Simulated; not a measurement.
# La2GeCoBr6, PBE with spin-orbit coupling: a self-consistent calculation at fixed positions

Program: an electronic-structure code (development build), plane waves with its own PAW datasets. The cell is a known structure type with other elements put in, at an estimated volume. It was generated, and needn't be a real material.

## Input

Lengths are in Å, energies in eV and positions fractional. Keys for the starting density, mixing and convergence are left out.

```yaml
crystal:
  lattice:
    - [3.408091, 1.96766, 5.493961]
    - [-3.408091, 1.96766, 5.493961]
    - [0.0, -3.935321, 5.493961]
  atoms:
    - { symbol: La, position: [0.752, 0.752, 0.752] }
    - { symbol: Ge, position: [0.503, 0.503, 0.503] }
    - { symbol: Co, position: [0.0, 0.0, 0.0] }
    - { symbol: Br, position: [0.69, 0.255, 0.789] }
    - { symbol: Br, position: [0.789, 0.69, 0.255] }
    - { symbol: Br, position: [0.255, 0.789, 0.69] }
    - { symbol: Br, position: [0.208, 0.324, 0.735] }
    - { symbol: Br, position: [0.735, 0.208, 0.324] }
    - { symbol: Br, position: [0.324, 0.735, 0.208] }
    - { symbol: La, position: [0.248, 0.248, 0.248] }
kpoints:
  mp_grid: { grid: [3, 3, 3], shift: [0.5, 0.5, 0.5] }
magnetization:
  noncollinear: true
  spin_orbit: true
scf:
  occupations: { method: gaussian, width: 0.0473 }
hamiltonian:
  pseudopotentials: { kind: paw_fr }
  xc: pbe
basis:
  ecutwfc: 420
```

## Result

- Free energy: -38634.7621 eV per cell, -3863.4762 eV per atom (its zero depends on the PAW datasets)
- Energy extrapolated to zero smearing: -38634.7551 eV per cell
- Valence electrons: 95
- k-points at the start of the run: 6
- Spin: spinor wavefunctions, with every site's spin moment under 0.01 μB

Electrons near each atom are the smooth valence density's integral over a sphere (radii in Å: La 1.40, Ge 1.40, Co 1.39, Br 1.40). The spheres may overlap, only waves up to 11 Å⁻¹ are summed, and the values aren't ionic charges.

| Atom | Electrons |
|---|---|
| La 1 | 8.20 |
| Ge 2 | 13.99 |
| Co 3 | 16.62 |
| Br 4 | 6.33 |
| Br 5 | 6.33 |
| Br 6 | 6.33 |
| Br 7 | 6.32 |
| Br 8 | 6.32 |
| Br 9 | 6.32 |
| La 10 | 8.19 |

Long-wave Fourier components of the smooth valence density, as its integral over the cell times exp(-iG·r), in electrons:

| h k l | d, Å | Re | Im |
|---|---|---|---|
| 0 1 0 | 5.557 | 1.09 | 0.43 |
| 1 0 0 | 5.557 | 1.09 | 0.43 |
| 0 0 1 | 5.557 | 1.09 | 0.43 |
| 1 1 1 | 5.494 | -0.65 | 0.69 |
| 0 1 1 | 4.799 | 21.7 | 0.16 |
| 1 0 1 | 4.799 | 21.7 | 0.16 |
| 1 1 0 | 4.799 | 21.7 | 0.16 |
| 1 0 -1 | 3.408 | 25.9 | -0.61 |
| 1 -1 0 | 3.408 | 25.9 | 0.61 |
| 0 1 -1 | 3.408 | 25.9 | 0.61 |
| 1 1 2 | 3.379 | 27.3 | -0.35 |
| 1 2 1 | 3.379 | 27.3 | -0.35 |
| 2 1 1 | 3.379 | 27.3 | -0.35 |
| 1 -1 1 | 2.905 | 3.84 | -0.27 |

This state isn't known to be the ground state.
